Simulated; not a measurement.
# Ga2CaTa2, PBE: a self-consistent calculation at fixed positions

Program: an electronic-structure code (development build), plane waves with its own PAW datasets. The cell is a known structure type with other elements put in, then strained and with its atoms displaced. It was generated, and needn't be a real material.

## Input

Lengths are in Å, energies in eV and positions fractional. Keys for the starting density, mixing and convergence are left out.

```yaml
crystal:
  lattice:
    - [-0.129518, 4.346649, 0.076209]
    - [4.374886, -0.129518, -0.095269]
    - [2.245333, 2.010454, -5.691638]
  atoms:
    - { symbol: Ga, position: [0.386858, 0.381393, 0.234352] }
    - { symbol: Ga, position: [0.601395, 0.615945, 0.770682] }
    - { symbol: Ca, position: [0.002494, 0.988116, 0.004362] }
    - { symbol: Ta, position: [0.743388, 0.251612, 0.498342] }
    - { symbol: Ta, position: [0.244541, 0.755177, 0.502323] }
kpoints:
  mp_grid: { grid: [5, 5, 3], shift: [0.0, 0.0, 0.0] }
magnetization:
  spin_polarized: false
scf:
  occupations: { method: fermi_dirac }
  lower_state_search: "off"
hamiltonian:
  pseudopotentials: { kind: paw }
  xc: pbe
basis:
  ecutwfc: 420
```

## Result

- Free energy: -29247.1949 eV per cell, -5849.4390 eV per atom (its zero depends on the PAW datasets)
- Energy extrapolated to zero smearing: -29247.1337 eV per cell
- Valence electrons: 62
- k-points at the start of the run: 38
- Spin: not polarised

Electrons near each atom are the smooth valence density's integral over a sphere (radii in Å: Ga 1.40, Ca 1.40, Ta 1.40). The spheres may overlap, only waves up to 11 Å⁻¹ are summed, and the values aren't ionic charges.

| Atom | Electrons |
|---|---|
| Ga 1 | 12.40 |
| Ga 2 | 12.37 |
| Ca 3 | 8.39 |
| Ta 4 | 11.12 |
| Ta 5 | 11.12 |

Long-wave Fourier components of the smooth valence density, as its integral over the cell times exp(-iG·r), in electrons:

| h k l | d, Å | Re | Im |
|---|---|---|---|
| 0 0 1 | 5.676 | -10.3 | -0.22 |
| 0 1 1 | 4.133 | -9.28 | 0.46 |
| 1 0 0 | 4.098 | -9.50 | -0.72 |
| 0 1 0 | 4.019 | -8.35 | 0.38 |
| 1 0 1 | 4.009 | -7.57 | -0.60 |
| 1 -1 0 | 3.171 | 10.7 | -0.82 |
| 1 1 1 | 2.992 | 10.9 | 0.53 |
| 0 1 2 | 2.921 | 16.2 | -0.14 |
| 1 0 -1 | 2.899 | 14.8 | 0.56 |
| 0 0 2 | 2.838 | 0.27 | 0.21 |
| 1 -1 -1 | 2.835 | 20.5 | 0.55 |
| 1 0 2 | 2.807 | 15.8 | -0.33 |
| 0 1 -1 | 2.802 | 15.5 | 0.78 |
| 1 -1 1 | 2.707 | 17.2 | 0.07 |

This state isn't known to be the ground state.
